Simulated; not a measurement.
# Gd3NIn, a composed functional: a self-consistent calculation at fixed positions

Program: an electronic-structure code (development build), plane waves with its own PAW datasets. The cell matches entry 1533897 of the Crystallography Open Database, at 0.999 times its volume per atom.

## Input

Lengths are in Å, energies in eV and positions fractional. Keys for the starting density, mixing and convergence are left out.

```yaml
crystal:
  lattice:
    - [4.861551, 0.0, 0.0]
    - [0.0, 4.861551, 0.0]
    - [0.0, 0.0, 4.861551]
  atoms:
    - { symbol: Gd, position: [0.5, 0.5, 0.0], spin: 7.0 }
    - { symbol: Gd, position: [0.0, 0.5, 0.5], spin: 7.0 }
    - { symbol: Gd, position: [0.5, 0.0, 0.5], spin: 7.0 }
    - { symbol: "N", position: [0.5, 0.5, 0.5], spin: 0.0 }
    - { symbol: In, position: [0.0, 0.0, 0.0], spin: 0.0 }
kpoints:
  mp_grid: { grid: [4, 4, 4], shift: [0, 0, 0] }
magnetization:
  spin_polarized: true
scf:
  occupations: { method: fermi_dirac, width: 0.0197 }
hamiltonian:
  pseudopotentials: { kind: paw }
  xc:
    exchange: hjs_pbesol
    correlation: pbesol
    exx: { coeff: 0.261, omega: 0.191 }
basis:
  ecutwfc: 420
```

## Result

- Free energy: -33713.5878 eV per cell, -6742.7176 eV per atom (its zero depends on the PAW datasets)
- Energy extrapolated to zero smearing: -33713.5863 eV per cell
- Valence electrons: 72
- k-points at the start of the run: 10
- Spin: collinear
- Total spin moment of the cell: about 21.7 μB

Electrons near each atom are the smooth valence density's integral over a sphere (radii in Å: Gd 1.40, N 1.02, In 1.40). The spheres may overlap, only waves up to 11 Å⁻¹ are summed, and the values aren't ionic charges. The spin moments are the program's own, from other spheres that don't overlap.

| Atom | Electrons | Spin moment, μB |
|---|---|---|
| Gd 1 | 15.74 | 7.01 |
| Gd 2 | 15.74 | 7.01 |
| Gd 3 | 15.74 | 7.01 |
| N 4 | 4.88 | -0.16 |
| In 5 | 11.55 | -0.12 |

Long-wave Fourier components of the smooth valence density, as its integral over the cell times exp(-iG·r), in electrons:

| h k l | d, Å | Re | Im |
|---|---|---|---|
| 0 0 1 | 4.862 | -8.08 | 0.00 |
| 0 1 0 | 4.862 | -8.08 | 0.00 |
| 1 0 0 | 4.862 | -8.08 | 0.00 |
| 0 1 1 | 3.438 | 0.82 | 0.00 |
| 0 1 -1 | 3.438 | 0.82 | 0.00 |
| 1 0 1 | 3.438 | 0.82 | 0.00 |
| 1 0 -1 | 3.438 | 0.82 | 0.00 |
| 1 1 0 | 3.438 | 0.82 | 0.00 |
| 1 -1 0 | 3.438 | 0.82 | 0.00 |
| 1 1 1 | 2.807 | 33.0 | 0.00 |
| 1 1 -1 | 2.807 | 33.0 | 0.00 |
| 1 -1 1 | 2.807 | 33.0 | 0.00 |
| 1 -1 -1 | 2.807 | 33.0 | 0.00 |
| 0 0 2 | 2.431 | 34.2 | 0.00 |

This state isn't known to be the ground state.
